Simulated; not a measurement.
# Pt6O8, PBE: a self-consistent calculation at fixed positions

Program: an electronic-structure code (development build), plane waves with its own PAW datasets. The cell matches entry 1008965 of the Crystallography Open Database, at 1.020 times its volume per atom.

## Input

Lengths are in Å, energies in eV and positions fractional. Keys for the starting density, mixing and convergence are left out.

```yaml
crystal:
  lattice:
    - [5.622619, 0.0, 0.0]
    - [0.0, 5.622619, 0.0]
    - [0.0, 0.0, 5.622619]
  atoms:
    - { symbol: Pt, position: [0.25, 0.0, 0.5] }
    - { symbol: Pt, position: [0.5, 0.75, 0.0] }
    - { symbol: Pt, position: [0.75, 0.0, 0.5] }
    - { symbol: Pt, position: [0.5, 0.25, 0.0] }
    - { symbol: Pt, position: [0.0, 0.5, 0.75] }
    - { symbol: Pt, position: [0.0, 0.5, 0.25] }
    - { symbol: O, position: [0.25, 0.25, 0.25] }
    - { symbol: O, position: [0.25, 0.75, 0.75] }
    - { symbol: O, position: [0.75, 0.75, 0.25] }
    - { symbol: O, position: [0.75, 0.25, 0.75] }
    - { symbol: O, position: [0.75, 0.75, 0.75] }
    - { symbol: O, position: [0.75, 0.25, 0.25] }
    - { symbol: O, position: [0.25, 0.25, 0.75] }
    - { symbol: O, position: [0.25, 0.75, 0.25] }
kpoints:
  mp_grid: { grid: [3, 3, 3], shift: [0.5, 0.5, 0.5] }
magnetization:
  spin_polarized: false
scf:
  occupations: { method: fermi_dirac }
  lower_state_search: "off"
hamiltonian:
  pseudopotentials: { kind: paw }
  xc: pbe
basis:
  ecutwfc: 420
```

## Result

- Free energy: -79664.0086 eV per cell, -5690.2863 eV per atom (its zero depends on the PAW datasets)
- Energy extrapolated to zero smearing: -79663.8473 eV per cell
- Valence electrons: 156
- k-points at the start of the run: 4
- Spin: not polarised

Electrons near each atom are the smooth valence density's integral over a sphere (radii in Å: Pt 1.40, O 0.95). The spheres may overlap, only waves up to 11 Å⁻¹ are summed, and the values aren't ionic charges.

| Atom | Electrons |
|---|---|
| Pt 1 | 17.32 |
| Pt 2 | 17.32 |
| Pt 3 | 17.32 |
| Pt 4 | 17.32 |
| Pt 5 | 17.32 |
| Pt 6 | 17.32 |
| O 7 | 5.73 |
| O 8 | 5.73 |
| O 9 | 5.73 |
| O 10 | 5.73 |
| O 11 | 5.73 |
| O 12 | 5.73 |
| O 13 | 5.73 |
| O 14 | 5.73 |

Long-wave Fourier components of the smooth valence density, as its integral over the cell times exp(-iG·r), in electrons:

| h k l | d, Å | Re | Im |
|---|---|---|---|
| 0 1 1 | 3.976 | -26.1 | 0.00 |
| 0 1 -1 | 3.976 | -26.1 | 0.00 |
| 1 0 1 | 3.976 | -26.1 | 0.00 |
| 1 0 -1 | 3.976 | -26.1 | 0.00 |
| 1 1 0 | 3.976 | -26.1 | 0.00 |
| 1 -1 0 | 3.976 | -26.1 | 0.00 |
| 0 0 2 | 2.811 | -13.0 | 0.00 |
| 0 2 0 | 2.811 | -13.0 | 0.00 |
| 2 0 0 | 2.811 | -13.0 | 0.00 |
| 0 1 2 | 2.514 | 35.6 | 0.00 |
| 0 1 -2 | 2.514 | 35.6 | 0.00 |
| 0 2 1 | 2.514 | -35.6 | 0.00 |
| 0 2 -1 | 2.514 | -35.6 | 0.00 |
| 1 0 2 | 2.514 | -35.6 | 0.00 |

This state isn't known to be the ground state.
